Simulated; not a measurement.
# Au2Cr2S4, r2SCAN: a self-consistent calculation at fixed positions

Program: an electronic-structure code (development build), plane waves with its own PAW datasets. The cell is strained, with displaced atoms. It was generated, and needn't be a real material.

## Input

Lengths are in Å, energies in eV and positions fractional. Keys for the starting density, mixing and convergence are left out.

```yaml
crystal:
  lattice:
    - [5.199512, 3.050635, 0.09436]
    - [-1.670671, 2.942381, 0.017097]
    - [1.812538, 1.103258, 7.145937]
  atoms:
    - { symbol: Au, position: [0.16252, 0.010776, 0.514326] }
    - { symbol: Au, position: [0.668086, 0.52397, 0.488308] }
    - { symbol: Cr, position: [0.177345, 0.491203, 0.01847] }
    - { symbol: Cr, position: [0.685531, 0.993082, 0.010015] }
    - { symbol: S, position: [0.072229, 0.995586, 0.815934] }
    - { symbol: S, position: [0.552969, 0.464202, 0.832649] }
    - { symbol: S, position: [0.255171, 0.028919, 0.183063] }
    - { symbol: S, position: [0.755003, 0.518362, 0.194488] }
kpoints:
  mp_grid: { grid: [3, 5, 3], shift: [0.5, 0.5, 0.0] }
magnetization:
  spin_polarized: true
scf:
  occupations: { method: methfessel_paxton, width: 0.1744 }
hamiltonian:
  pseudopotentials: { kind: paw }
  xc: r2scan
basis:
  ecutwfc: 500
```

## Result

- Free energy: -36720.3579 eV per cell, -4590.0447 eV per atom (its zero depends on the PAW datasets)
- Energy extrapolated to zero smearing: -36720.3579 eV per cell
- Valence electrons: 90
- k-points at the start of the run: 23
- Spin: collinear
- Total spin moment of the cell: about 0.0 μB

Electrons near each atom are the smooth valence density's integral over a sphere (radii in Å: Au 1.40, Cr 1.40, S 1.32). The spheres may overlap, only waves up to 11 Å⁻¹ are summed, and the values aren't ionic charges. The spin moments are the program's own, from other spheres that don't overlap.

| Atom | Electrons | Spin moment, μB |
|---|---|---|
| Au 1 | 18.01 | 0.00 |
| Au 2 | 18.02 | -0.01 |
| Cr 3 | 13.73 | -2.39 |
| Cr 4 | 13.56 | 2.50 |
| S 5 | 5.71 | -0.01 |
| S 6 | 5.54 | -0.01 |
| S 7 | 5.69 | 0.00 |
| S 8 | 5.89 | 0.00 |

Long-wave Fourier components of the smooth valence density, as its integral over the cell times exp(-iG·r), in electrons:

| h k l | d, Å | Re | Im |
|---|---|---|---|
| 0 0 1 | 7.112 | -0.41 | -2.34 |
| 1 0 0 | 5.752 | 0.85 | 0.01 |
| 1 0 1 | 5.318 | 1.93 | 0.67 |
| 1 0 -1 | 3.933 | -2.40 | -1.21 |
| 0 0 2 | 3.556 | 37.9 | -3.36 |
| 1 0 2 | 3.535 | -4.60 | -2.48 |
| 0 1 0 | 3.383 | 0.15 | 0.11 |
| 0 1 1 | 3.067 | 0.37 | 1.28 |
| 0 1 -1 | 3.044 | -0.57 | -4.17 |
| 2 0 1 | 2.996 | 1.35 | 13.8 |
| 1 1 0 | 2.930 | 4.72 | -10.7 |
| 1 -1 0 | 2.902 | 11.6 | -8.52 |
| 1 1 1 | 2.877 | -17.5 | 40.0 |
| 2 0 0 | 2.876 | -24.2 | -36.5 |

This state isn't known to be the ground state.
